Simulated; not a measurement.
# Ni2O2, a composed functional: a self-consistent calculation at fixed positions

Program: an electronic-structure code (development build), plane waves with its own PAW datasets. The cell is a known structure type with other elements put in, at an estimated volume. It was generated, and needn't be a real material.

## Input

Lengths are in Å, energies in eV and positions fractional. Keys for the starting density, mixing and convergence are left out.

```yaml
crystal:
  lattice:
    - [2.257563, 1.674122, 0.0]
    - [2.257563, -1.674122, 0.0]
    - [0.749484, 0.0, -4.880807]
  atoms:
    - { symbol: Ni, position: [0.5, 0.0, 0.0], spin: 2.0 }
    - { symbol: Ni, position: [0.0, 0.5, 0.5], spin: -2.0 }
    - { symbol: O, position: [0.4721, 0.5279, 0.75] }
    - { symbol: O, position: [0.5279, 0.4721, 0.25] }
kpoints:
  mp_grid: { grid: [7, 7, 4], shift: [0, 0, 0] }
magnetization:
  spin_polarized: true
scf:
  occupations: { method: fermi_dirac }
hamiltonian:
  pseudopotentials: { kind: paw }
  xc: { preset: r2scan0, exx: 0.236 }
basis:
  ecutwfc: 500
```

## Result

- Free energy: -12821.3895 eV per cell, -3205.3474 eV per atom (its zero depends on the PAW datasets)
- Energy extrapolated to zero smearing: -12821.3895 eV per cell
- Valence electrons: 48
- k-points at the start of the run: 99
- Spin: collinear
- Total spin moment of the cell: about 0.0 μB

Electrons near each atom are the smooth valence density's integral over a sphere (radii in Å: Ni 1.38, O 0.95). The spheres may overlap, only waves up to 11 Å⁻¹ are summed, and the values aren't ionic charges. The spin moments are the program's own, from other spheres that don't overlap.

| Atom | Electrons | Spin moment, μB |
|---|---|---|
| Ni 1 | 18.58 | 0.04 |
| Ni 2 | 18.58 | -0.04 |
| O 3 | 5.90 | 0.00 |
| O 4 | 5.90 | 0.00 |

Long-wave Fourier components of the smooth valence density, as its integral over the cell times exp(-iG·r), in electrons:

| h k l | d, Å | Re | Im |
|---|---|---|---|
| 0 1 0 | 2.678 | -8.07 | 0.00 |
| 1 0 0 | 2.678 | -8.07 | 0.00 |
| 0 1 1 | 2.444 | 22.9 | 0.00 |
| 1 0 1 | 2.444 | -22.9 | 0.00 |
| 0 0 2 | 2.440 | 16.6 | 0.00 |
| 0 1 -1 | 2.263 | 24.3 | 0.00 |
| 1 0 -1 | 2.263 | -24.3 | 0.00 |
| 1 1 0 | 2.231 | -15.9 | 0.00 |
| 0 1 2 | 1.892 | 5.59 | 0.00 |
| 1 0 2 | 1.892 | 5.59 | 0.00 |
| 1 1 2 | 1.787 | -24.3 | 0.00 |
| 1 0 -2 | 1.727 | 4.85 | 0.00 |
| 0 1 -2 | 1.727 | 4.85 | 0.00 |
| 1 -1 0 | 1.674 | -13.5 | 0.00 |

This state isn't known to be the ground state.
